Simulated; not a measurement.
# K2F6Co2, PBE: a self-consistent calculation at fixed positions

Program: an electronic-structure code (development build), plane waves with its own PAW datasets. The cell is a slab in vacuum. It was generated, and needn't be a real material.

## Input

Lengths are in Å, energies in eV and positions fractional. Keys for the starting density, mixing and convergence are left out.

```yaml
crystal:
  lattice:
    - [4.078553, 0.0, 0.0]
    - [-0.014008, -4.084258, 0.0]
    - [0.0, 0.0, 23.58977]
  atoms:
    - { symbol: K, position: [0.983198, 0.032279, 0.043383] }
    - { symbol: K, position: [0.92394, 0.009614, 0.222929] }
    - { symbol: F, position: [0.498247, 0.038904, 0.123229] }
    - { symbol: F, position: [0.504533, 0.03261, 0.303728] }
    - { symbol: F, position: [0.013388, 0.47215, 0.132866] }
    - { symbol: F, position: [0.009535, 0.494326, 0.305891] }
    - { symbol: F, position: [0.537378, 0.508334, 0.043697] }
    - { symbol: F, position: [0.455565, 0.469289, 0.216985] }
    - { symbol: Co, position: [0.517605, 0.500365, 0.137001] }
    - { symbol: Co, position: [0.495689, 0.542615, 0.304541] }
kpoints:
  mp_grid: { grid: [5, 5, 1], shift: [0.0, 0.0, 0.0] }
magnetization:
  spin_polarized: false
scf:
  occupations: { method: fermi_dirac }
  lower_state_search: "off"
hamiltonian:
  pseudopotentials: { kind: paw }
  xc: pbe
basis:
  ecutwfc: 420
```

## Result

- Free energy: -18180.0062 eV per cell, -1818.0006 eV per atom (its zero depends on the PAW datasets)
- Energy extrapolated to zero smearing: -18179.8423 eV per cell
- Valence electrons: 94
- k-points at the start of the run: 13
- Spin: not polarised

Electrons near each atom are the smooth valence density's integral over a sphere (radii in Å: K 1.40, F 0.96, Co 1.39). The spheres may overlap, only waves up to 11 Å⁻¹ are summed, and the values aren't ionic charges.

| Atom | Electrons |
|---|---|
| K 1 | 7.83 |
| K 2 | 7.85 |
| F 3 | 6.68 |
| F 4 | 6.68 |
| F 5 | 6.68 |
| F 6 | 6.67 |
| F 7 | 6.65 |
| F 8 | 6.71 |
| Co 9 | 16.65 |
| Co 10 | 16.33 |

Long-wave Fourier components of the smooth valence density, as its integral over the cell times exp(-iG·r), in electrons:

| h k l | d, Å | Re | Im |
|---|---|---|---|
| 0 0 1 | 23.590 | 28.5 | -71.8 |
| 0 0 2 | 11.795 | -27.7 | -24.6 |
| 0 0 3 | 7.863 | 4.01 | -0.73 |
| 0 0 4 | 5.897 | -5.48 | -25.6 |
| 0 0 5 | 4.718 | -27.8 | 6.37 |
| 0 1 0 | 4.084 | -27.6 | -2.86 |
| 1 0 0 | 4.079 | -28.2 | 3.72 |
| 0 1 1 | 4.024 | -6.17 | 19.7 |
| 0 1 -1 | 4.024 | -3.10 | -27.2 |
| 1 0 1 | 4.019 | -2.98 | 26.7 |
| 1 0 -1 | 4.019 | -6.89 | -20.7 |
| 0 0 6 | 3.932 | 13.7 | 24.0 |
| 0 1 2 | 3.859 | 7.65 | 4.62 |
| 0 1 -2 | 3.859 | 17.6 | -6.56 |

This state isn't known to be the ground state.
